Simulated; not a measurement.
# Cu2Sc2O4, r2SCAN +U: a self-consistent calculation at fixed positions

Program: an electronic-structure code (development build), plane waves with its own PAW datasets. The cell matches entry 4000159 of the Crystallography Open Database, at 1.046 times its volume per atom.

## Input

Lengths are in Å, energies in eV and positions fractional. Keys for the starting density, mixing and convergence are left out.

```yaml
crystal:
  lattice:
    - [3.26467056, 0.0, 0.0]
    - [-1.63233528, 2.82728347, 0.0]
    - [0.0, 0.0, 11.57819211]
  atoms:
    - { symbol: Cu, position: [0.3333, 0.6667, 0.25] }
    - { symbol: Cu, position: [0.6666, 0.3333, 0.75] }
    - { symbol: Sc, position: [0.0, 0.0, 0.0] }
    - { symbol: Sc, position: [0.0, 0.0, 0.5] }
    - { symbol: O, position: [0.3333, 0.6667, 0.08945] }
    - { symbol: O, position: [0.6666, 0.3333, 0.58945] }
    - { symbol: O, position: [0.3333, 0.6667, 0.41055] }
    - { symbol: O, position: [0.6667, 0.3334, 0.91055] }
kpoints:
  mp_grid: { grid: [6, 6, 2], shift: [0.0, 0.0, 0.5] }
magnetization:
  spin_polarized: false
scf:
  occupations: { method: fermi_dirac }
hamiltonian:
  pseudopotentials: { kind: paw }
  xc: r2scan
  hubbard:
    projectors: all-electron-ortho-atomic
    sites: [{ species: Cu, l: d, u_eff: 3.39 }]
basis:
  ecutwfc: 500
```

## Result

- Free energy: -19827.3312 eV per cell, -2478.4164 eV per atom (its zero depends on the PAW datasets)
- Energy extrapolated to zero smearing: -19827.3312 eV per cell
- Valence electrons: 84
- k-points at the start of the run: 36
- Spin: not polarised

Electrons near each atom are the smooth valence density's integral over a sphere (radii in Å: Cu 1.40, Sc 1.40, O 0.95). The spheres may overlap, only waves up to 11 Å⁻¹ are summed, and the values aren't ionic charges.

| Atom | Electrons |
|---|---|
| Cu 1 | 18.89 |
| Cu 2 | 18.89 |
| Sc 3 | 9.80 |
| Sc 4 | 9.80 |
| O 5 | 5.77 |
| O 6 | 5.77 |
| O 7 | 5.77 |
| O 8 | 5.77 |

Eigenvalues of the Hubbard occupation matrices (for one spin):

- Cu 1 3d: 0.88 1.00 1.00 1.00 1.00
- Cu 2 3d: 0.88 1.00 1.00 1.00 1.00

Long-wave Fourier components of the smooth valence density, as its integral over the cell times exp(-iG·r), in electrons:

| h k l | d, Å | Re | Im |
|---|---|---|---|
| 0 0 2 | 5.789 | -7.13 | 0.00 |
| 0 0 4 | 2.894 | 29.9 | 0.00 |
| 1 0 0 | 2.827 | -11.1 | -0.01 |
| 1 -1 0 | 2.827 | -11.1 | -0.01 |
| 0 1 0 | 2.827 | -11.0 | 0.00 |
| 1 0 1 | 2.747 | -32.0 | -0.01 |
| 1 0 -1 | 2.747 | 32.0 | 0.01 |
| 1 -1 1 | 2.747 | 32.0 | 0.01 |
| 1 -1 -1 | 2.747 | -32.0 | -0.01 |
| 0 1 1 | 2.747 | 32.0 | 0.00 |
| 0 1 -1 | 2.747 | -32.0 | 0.00 |
| 1 0 2 | 2.541 | 20.7 | 0.01 |
| 1 0 -2 | 2.541 | 20.7 | 0.00 |
| 1 -1 2 | 2.541 | 20.7 | 0.00 |

This state isn't known to be the ground state.
